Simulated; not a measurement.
# Nb4Se7Ga, RPBE: a self-consistent calculation at fixed positions

Program: an electronic-structure code (development build), plane waves with its own PAW datasets. The cell is a crystal's, with a point defect. It was generated, and needn't be a real material.

## Input

Lengths are in Å, energies in eV and positions fractional. Keys for the starting density, mixing and convergence are left out.

```yaml
crystal:
  lattice:
    - [0.097917, 5.019309, 5.18034]
    - [5.31659, 0.077959, 5.200299]
    - [5.365478, 5.088156, 0.029071]
  atoms:
    - { symbol: Nb, position: [0.38969, 0.397227, 0.392244] }
    - { symbol: Nb, position: [0.808651, 0.399918, 0.39363] }
    - { symbol: Nb, position: [0.386288, 0.394334, 0.820401] }
    - { symbol: Nb, position: [0.392993, 0.813835, 0.395173] }
    - { symbol: Se, position: [0.6346, 0.633432, 0.637297] }
    - { symbol: Se, position: [0.088099, 0.642226, 0.63838] }
    - { symbol: Se, position: [0.632835, 0.085185, 0.639704] }
    - { symbol: Se, position: [0.132802, 0.137875, 0.133018] }
    - { symbol: Se, position: [0.594309, 0.130426, 0.1391] }
    - { symbol: Se, position: [0.135616, 0.12446, 0.60542] }
    - { symbol: Se, position: [0.137075, 0.591245, 0.138848] }
    - { symbol: Ga, position: [0.002668, 0.006158, 0.997911] }
kpoints:
  mp_grid: { grid: [3, 3, 3], shift: [0.5, 0.5, 0.5] }
magnetization:
  spin_polarized: false
scf:
  occupations: { method: cold, width: 0.2255 }
  lower_state_search: "off"
hamiltonian:
  pseudopotentials: { kind: paw }
  xc: rpbe
total_charge: -2
basis:
  ecutwfc: 420
```

## Result

- Free energy: -60335.3724 eV per cell, -5027.9477 eV per atom (its zero depends on the PAW datasets)
- Energy extrapolated to zero smearing: -60335.3541 eV per cell
- Valence electrons: 179
- k-points at the start of the run: 14
- Spin: not polarised

Electrons near each atom are the smooth valence density's integral over a sphere (radii in Å: Nb 1.40, Se 1.40, Ga 1.40). The spheres may overlap, only waves up to 11 Å⁻¹ are summed, and the values aren't ionic charges.

| Atom | Electrons |
|---|---|
| Nb 1 | 11.45 |
| Nb 2 | 11.40 |
| Nb 3 | 11.60 |
| Nb 4 | 11.51 |
| Se 5 | 15.31 |
| Se 6 | 15.36 |
| Se 7 | 15.28 |
| Se 8 | 15.29 |
| Se 9 | 15.27 |
| Se 10 | 15.26 |
| Se 11 | 15.30 |
| Ga 12 | 12.31 |

Long-wave Fourier components of the smooth valence density, as its integral over the cell times exp(-iG·r), in electrons:

| h k l | d, Å | Re | Im |
|---|---|---|---|
| 1 1 1 | 6.033 | -0.05 | 19.4 |
| 0 0 1 | 5.989 | -20.5 | -0.96 |
| 0 1 0 | 5.912 | 0.75 | -19.1 |
| 1 0 0 | 5.883 | -0.02 | -21.1 |
| 0 1 1 | 5.290 | 7.92 | -14.1 |
| 1 1 0 | 5.176 | 8.19 | 13.0 |
| 1 0 1 | 5.013 | 9.66 | -13.1 |
| 1 2 1 | 3.717 | 1.70 | -2.03 |
| 1 1 2 | 3.692 | 24.9 | 2.52 |
| 1 0 -1 | 3.682 | 25.3 | -4.95 |
| 2 1 1 | 3.604 | 1.31 | -0.91 |
| 0 1 -1 | 3.598 | 25.1 | -7.32 |
| 1 -1 0 | 3.588 | 2.09 | 0.20 |
| 1 2 2 | 3.202 | 8.28 | 17.7 |

This state isn't known to be the ground state.
